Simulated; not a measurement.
# In5YbRh, PBE: a self-consistent calculation at fixed positions

Program: an electronic-structure code (development build), plane waves with its own PAW datasets. The cell matches entry 1536989 of the Crystallography Open Database, at 0.980 times its volume per atom.

## Input

Lengths are in Å, energies in eV and positions fractional. Keys for the starting density, mixing and convergence are left out.

```yaml
crystal:
  lattice:
    - [4.56466103, 0.0, 0.0]
    - [0.0, 4.56466103, 0.0]
    - [0.0, 0.0, 7.39254166]
  atoms:
    - { symbol: In, position: [0.5, 0.5, 0.0] }
    - { symbol: Yb, position: [0.0, 0.0, 0.0] }
    - { symbol: Rh, position: [0.0, 0.0, 0.5] }
    - { symbol: In, position: [0.5, 0.0, 0.30078] }
    - { symbol: In, position: [0.0, 0.5, 0.30078] }
    - { symbol: In, position: [0.5, 0.0, 0.69922] }
    - { symbol: In, position: [0.0, 0.5, 0.69922] }
kpoints:
  mp_grid: { grid: [4, 4, 3], shift: [0.0, 0.0, 0.5] }
magnetization:
  spin_polarized: false
scf:
  occupations: { method: fermi_dirac }
hamiltonian:
  pseudopotentials: { kind: paw }
  xc: pbe
basis:
  ecutwfc: 420
```

## Result

- Free energy: -48189.6307 eV per cell, -6884.2330 eV per atom (its zero depends on the PAW datasets)
- Energy extrapolated to zero smearing: -48189.5646 eV per cell
- Valence electrons: 106
- k-points at the start of the run: 12
- Spin: not polarised

Electrons near each atom are the smooth valence density's integral over a sphere (radii in Å: In 1.40, Yb 1.40, Rh 1.40). The spheres may overlap, only waves up to 11 Å⁻¹ are summed, and the values aren't ionic charges.

| Atom | Electrons |
|---|---|
| In 1 | 11.52 |
| Yb 2 | 22.12 |
| Rh 3 | 16.41 |
| In 4 | 11.56 |
| In 5 | 11.56 |
| In 6 | 11.56 |
| In 7 | 11.56 |

Long-wave Fourier components of the smooth valence density, as its integral over the cell times exp(-iG·r), in electrons:

| h k l | d, Å | Re | Im |
|---|---|---|---|
| 0 0 1 | 7.393 | 3.56 | 0.00 |
| 0 1 0 | 4.565 | 23.8 | 0.00 |
| 1 0 0 | 4.565 | 23.8 | 0.00 |
| 0 1 1 | 3.884 | -3.34 | 0.00 |
| 0 1 -1 | 3.884 | -3.34 | 0.00 |
| 1 0 1 | 3.884 | -3.34 | 0.00 |
| 1 0 -1 | 3.884 | -3.34 | 0.00 |
| 0 0 2 | 3.696 | 11.3 | 0.00 |
| 1 1 0 | 3.228 | 4.34 | 0.00 |
| 1 -1 0 | 3.228 | 4.34 | 0.00 |
| 1 1 1 | 2.958 | 22.4 | 0.00 |
| 1 1 -1 | 2.958 | 22.4 | 0.00 |
| 1 -1 1 | 2.958 | 22.4 | 0.00 |
| 1 -1 -1 | 2.958 | 22.4 | 0.00 |

This state isn't known to be the ground state.
